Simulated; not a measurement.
# ErIn, r2SCAN: a self-consistent calculation at fixed positions

Program: an electronic-structure code (development build), plane waves with its own PAW datasets. The cell is a known structure type with other elements put in, at an estimated volume. It was generated, and needn't be a real material.

## Input

Lengths are in Å, energies in eV and positions fractional. Keys for the starting density, mixing and convergence are left out.

```yaml
crystal:
  lattice:
    - [0.0, 2.939824, 2.939824]
    - [2.939824, 0.0, 2.939824]
    - [2.939824, 2.939824, 0.0]
  atoms:
    - { symbol: Er, position: [0.0, 0.0, 0.0] }
    - { symbol: In, position: [0.5, 0.5, 0.5] }
kpoints:
  mp_grid: { grid: [5, 5, 5], shift: [0.0, 0.0, 0.0] }
magnetization:
  spin_polarized: false
scf:
  occupations: { method: fermi_dirac }
  lower_state_search: standard
hamiltonian:
  pseudopotentials: { kind: paw }
  xc: r2scan
basis:
  ecutwfc: 500
```

## Result

- Free energy: -17708.4765 eV per cell, -8854.2383 eV per atom (its zero depends on the PAW datasets)
- Energy extrapolated to zero smearing: -17708.2813 eV per cell
- Valence electrons: 35
- k-points at the start of the run: 63 (the crystal's symmetry wasn't imposed)
- Spin: not polarised

Electrons near each atom are the smooth valence density's integral over a sphere (radii in Å: Er 1.40, In 1.40). The spheres may overlap, only waves up to 11 Å⁻¹ are summed, and the values aren't ionic charges.

| Atom | Electrons |
|---|---|
| Er 1 | 20.06 |
| In 2 | 11.70 |

Long-wave Fourier components of the smooth valence density, as its integral over the cell times exp(-iG·r), in electrons:

| h k l | d, Å | Re | Im |
|---|---|---|---|
| 0 0 1 | 3.395 | 7.26 | 0.00 |
| 0 1 0 | 3.395 | 7.25 | 0.00 |
| 1 0 0 | 3.395 | 7.26 | 0.00 |
| 1 1 1 | 3.395 | 7.26 | 0.00 |
| 0 1 1 | 2.940 | 21.7 | 0.00 |
| 1 0 1 | 2.940 | 21.7 | 0.00 |
| 1 1 0 | 2.940 | 21.7 | 0.00 |
| 0 1 -1 | 2.079 | 15.8 | 0.00 |
| 1 0 -1 | 2.079 | 15.8 | 0.00 |
| 1 1 2 | 2.079 | 15.8 | 0.00 |
| 1 2 1 | 2.079 | 15.8 | 0.00 |
| 1 -1 0 | 2.079 | 15.8 | 0.00 |
| 2 1 1 | 2.079 | 15.8 | 0.00 |
| 0 1 2 | 1.773 | 4.96 | 0.00 |

This state isn't known to be the ground state.
